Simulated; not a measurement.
# ScSe, HSE06 with spin-orbit coupling: a self-consistent calculation at fixed positions

Program: an electronic-structure code (development build), plane waves with its own PAW datasets. The cell is a known structure type with other elements put in, at an estimated volume. It was generated, and needn't be a real material.

## Input

Lengths are in Å, energies in eV and positions fractional. Keys for the starting density, mixing and convergence are left out.

```yaml
crystal:
  lattice:
    - [0.0, 2.759198, 2.759198]
    - [2.759198, 0.0, 2.759198]
    - [2.759198, 2.759198, 0.0]
  atoms:
    - { symbol: Sc, position: [0.0, 0.0, 0.0] }
    - { symbol: Se, position: [0.5, 0.5, 0.5] }
kpoints:
  mp_grid: { grid: [3, 3, 3], shift: [0, 0, 0] }
magnetization:
  noncollinear: true
  spin_orbit: true
scf:
  occupations: { method: fermi_dirac, width: 0.0758 }
hamiltonian:
  pseudopotentials: { kind: paw_fr }
  xc: hse06
basis:
  ecutwfc: 420
```

## Result

The hybrid ran on the mesh above. Its free energy and density were then corrected to a 6×6×6 mesh, by adding the change that a PBE run showed between the two meshes.

- Free energy: -7608.9477 eV per cell, -3804.4738 eV per atom (its zero depends on the PAW datasets)
- Valence electrons: 27
- k-points at the start of the run: 4
- Spin: spinor wavefunctions, with every site's spin moment under 0.01 μB

Electrons near each atom are the smooth valence density's integral over a sphere (radii in Å: Sc 1.40, Se 1.40). The spheres may overlap, only waves up to 11 Å⁻¹ are summed, and the values aren't ionic charges.

| Atom | Electrons |
|---|---|
| Sc 1 | 9.45 |
| Se 2 | 15.25 |

Long-wave Fourier components of the smooth valence density, as its integral over the cell times exp(-iG·r), in electrons:

| h k l | d, Å | Re | Im |
|---|---|---|---|
| 0 0 1 | 3.186 | -4.76 | 0.00 |
| 0 1 0 | 3.186 | -4.76 | 0.00 |
| 1 0 0 | 3.186 | -4.76 | 0.00 |
| 1 1 1 | 3.186 | -4.76 | 0.00 |
| 0 1 1 | 2.759 | 16.1 | 0.00 |
| 1 0 1 | 2.759 | 16.1 | 0.00 |
| 1 1 0 | 2.759 | 16.1 | 0.00 |
| 0 1 -1 | 1.951 | 11.5 | 0.00 |
| 1 0 -1 | 1.951 | 11.5 | 0.00 |
| 1 1 2 | 1.951 | 11.5 | 0.00 |
| 1 -1 0 | 1.951 | 11.5 | 0.00 |
| 1 2 1 | 1.951 | 11.5 | 0.00 |
| 2 1 1 | 1.951 | 11.5 | 0.00 |
| 0 1 2 | 1.664 | -3.30 | 0.00 |

This state isn't known to be the ground state.
